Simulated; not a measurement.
# AsNC3H8, r2SCAN: a self-consistent calculation at fixed positions

Program: an electronic-structure code (development build), plane waves with its own PAW datasets. The system is an isolated atom, molecule or cluster in a periodic box.

## Input

Lengths are in Å, energies in eV and positions fractional. Keys for the starting density, mixing and convergence are left out.

```yaml
crystal:
  lattice:
    - [13.518598, 0.0, 0.0]
    - [0.0, 14.644839, 0.0]
    - [0.0, 0.0, 14.380613]
  atoms:
    - { symbol: As, position: [0.592095241, 0.42995299, 0.518291612] }
    - { symbol: "N", position: [0.451046164, 0.430514945, 0.481301091] }
    - { symbol: C, position: [0.443930873, 0.406081003, 0.383075164] }
    - { symbol: C, position: [0.594774547, 0.560790545, 0.544487508] }
    - { symbol: C, position: [0.553579819, 0.589450389, 0.616114447] }
    - { symbol: H, position: [0.625106066, 0.438653662, 0.41008698] }
    - { symbol: H, position: [0.426287445, 0.494167395, 0.483800238] }
    - { symbol: H, position: [0.362970463, 0.400632078, 0.368751955] }
    - { symbol: H, position: [0.474522137, 0.454544645, 0.341212986] }
    - { symbol: H, position: [0.470334209, 0.335056728, 0.377261635] }
    - { symbol: H, position: [0.637029537, 0.609478348, 0.501940127] }
    - { symbol: H, position: [0.511782016, 0.544978841, 0.658787014] }
    - { symbol: H, position: [0.55562506, 0.664943272, 0.634284364] }
kpoints:
  mp_grid: { grid: [1, 1, 1], shift: [0.0, 0.0, 0.0] }
magnetization:
  spin_polarized: false
scf:
  occupations: { method: fixed }
  lower_state_search: "off"
hamiltonian:
  pseudopotentials: { kind: paw }
  xc: r2scan
basis:
  ecutwfc: 500
```

## Result

- Free energy: -6130.5224 eV per cell, -471.5786 eV per atom (its zero depends on the PAW datasets)
- Valence electrons: 40
- k-points at the start of the run: 1
- Spin: not polarised

Electrons near each atom are the smooth valence density's integral over a sphere (radii in Å: As 1.40, N 1.02, C 1.06, H 0.66). The spheres may overlap, only waves up to 11 Å⁻¹ are summed, and the values aren't ionic charges.

| Atom | Electrons |
|---|---|
| As 1 | 14.37 |
| N 2 | 5.32 |
| C 3 | 4.76 |
| C 4 | 4.65 |
| C 5 | 4.77 |
| H 6 | 0.66 |
| H 7 | 1.03 |
| H 8 | 0.86 |
| H 9 | 0.98 |
| H 10 | 0.87 |
| H 11 | 0.86 |
| H 12 | 0.92 |
| H 13 | 0.82 |

Long-wave Fourier components of the smooth valence density, as the integral over the cell of the density times exp(-iG·r), in electrons:

| h k l | d, Å | Re | Im |
|---|---|---|---|
| 0 1 0 | 14.645 | -34.3 | -7.44 |
| 0 0 1 | 14.381 | -34.9 | 0.94 |
| 1 0 0 | 13.519 | -34.1 | 8.95 |
| 0 1 1 | 10.261 | 25.2 | 6.16 |
| 0 1 -1 | 10.261 | 35.0 | 7.97 |
| 1 1 0 | 9.933 | 28.6 | -1.57 |
| 1 -1 0 | 9.933 | 29.8 | -14.2 |
| 1 0 1 | 9.850 | 25.5 | -9.58 |
| 1 0 -1 | 9.850 | 33.8 | -7.88 |
| 1 1 1 | 8.173 | -17.7 | 2.82 |
| 1 1 -1 | 8.173 | -33.3 | 0.49 |
| 1 -1 1 | 8.173 | -26.6 | 14.2 |
| 1 -1 -1 | 8.173 | -24.5 | 13.3 |
| 0 2 0 | 7.322 | 20.1 | 12.6 |

This state isn't known to be the ground state.
